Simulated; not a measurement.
# Li4Y4O8, r2SCAN: a self-consistent calculation at fixed positions

Program: an electronic-structure code (development build), plane waves with its own PAW datasets. The cell is a known structure type with other elements put in, at an estimated volume, with no exact symmetry. It was generated, and needn't be a real material.

## Input

Lengths are in Å, energies in eV and positions fractional. Keys for the starting density, mixing and convergence are left out.

```yaml
crystal:
  lattice:
    - [6.26814215, -0.00297638, 0.11148241]
    - [-0.0030086, 6.27862594, -0.0544549]
    - [-2.96497866, -0.04645713, 5.46782371]
  atoms:
    - { symbol: Li, position: [0.258571, 0.624235, 0.009127] }
    - { symbol: Li, position: [0.738591, 0.126263, 0.502857] }
    - { symbol: Li, position: [0.756031, 0.378955, 0.005788] }
    - { symbol: Li, position: [0.239295, 0.86111, 0.502033] }
    - { symbol: "Y", position: [0.240111, 0.13373, 0.981306] }
    - { symbol: "Y", position: [0.758631, 0.621449, 0.504031] }
    - { symbol: "Y", position: [0.75821, 0.8646, 0.984591] }
    - { symbol: "Y", position: [0.239773, 0.356943, 0.501721] }
    - { symbol: O, position: [0.002784, 0.143047, 0.203755] }
    - { symbol: O, position: [0.003922, 0.635982, 0.299424] }
    - { symbol: O, position: [0.996257, 0.852968, 0.798838] }
    - { symbol: O, position: [0.999544, 0.35923, 0.683996] }
    - { symbol: O, position: [0.446193, 0.104982, 0.753392] }
    - { symbol: O, position: [0.545976, 0.60192, 0.750481] }
    - { symbol: O, position: [0.54729, 0.893232, 0.249328] }
    - { symbol: O, position: [0.45949, 0.401123, 0.26636] }
kpoints:
  mp_grid: { grid: [3, 3, 3], shift: [0.5, 0.5, 0.5] }
magnetization:
  spin_polarized: false
scf:
  occupations: { method: fermi_dirac }
  lower_state_search: "off"
hamiltonian:
  pseudopotentials: { kind: paw }
  xc: r2scan
basis:
  ecutwfc: 500
```

## Result

- Free energy: -20836.6552 eV per cell, -1302.2910 eV per atom (its zero depends on the PAW datasets)
- Energy extrapolated to zero smearing: -20836.6552 eV per cell
- Valence electrons: 104
- k-points at the start of the run: 14
- Spin: not polarised

Electrons near each atom are the smooth valence density's integral over a sphere (radii in Å: Li 1.40, Y 1.40, O 0.95). The spheres may overlap, only waves up to 11 Å⁻¹ are summed, and the values aren't ionic charges.

| Atom | Electrons |
|---|---|
| Li 1 | 2.77 |
| Li 2 | 2.83 |
| Li 3 | 2.81 |
| Li 4 | 2.85 |
| Y 5 | 8.92 |
| Y 6 | 9.03 |
| Y 7 | 8.97 |
| Y 8 | 9.06 |
| O 9 | 5.71 |
| O 10 | 5.70 |
| O 11 | 5.73 |
| O 12 | 5.75 |
| O 13 | 5.71 |
| O 14 | 5.70 |
| O 15 | 5.65 |
| O 16 | 5.69 |

Long-wave Fourier components of the smooth valence density, as the integral over the cell of the density times exp(-iG·r), in electrons:

| h k l | d, Å | Re | Im |
|---|---|---|---|
| 0 1 0 | 6.278 | -1.02 | -0.41 |
| 1 0 0 | 5.563 | 2.84 | -0.11 |
| 0 0 1 | 5.519 | -1.25 | 1.58 |
| 1 0 -1 | 5.337 | -0.48 | 0.24 |
| 1 -1 0 | 4.182 | 18.7 | -0.63 |
| 0 1 -1 | 4.181 | 17.9 | 0.24 |
| 1 1 0 | 4.145 | -18.6 | -1.10 |
| 0 1 1 | 4.110 | 17.6 | 2.61 |
| 1 1 -1 | 4.083 | 0.17 | 1.88 |
| 1 -1 -1 | 4.050 | -0.57 | -1.48 |
| 1 0 1 | 3.241 | -0.19 | 0.15 |
| 0 2 0 | 3.139 | -1.40 | -0.31 |
| 2 0 -1 | 3.131 | 0.50 | 2.58 |
| 1 0 -2 | 3.107 | 3.83 | 1.77 |

This state isn't known to be the ground state.
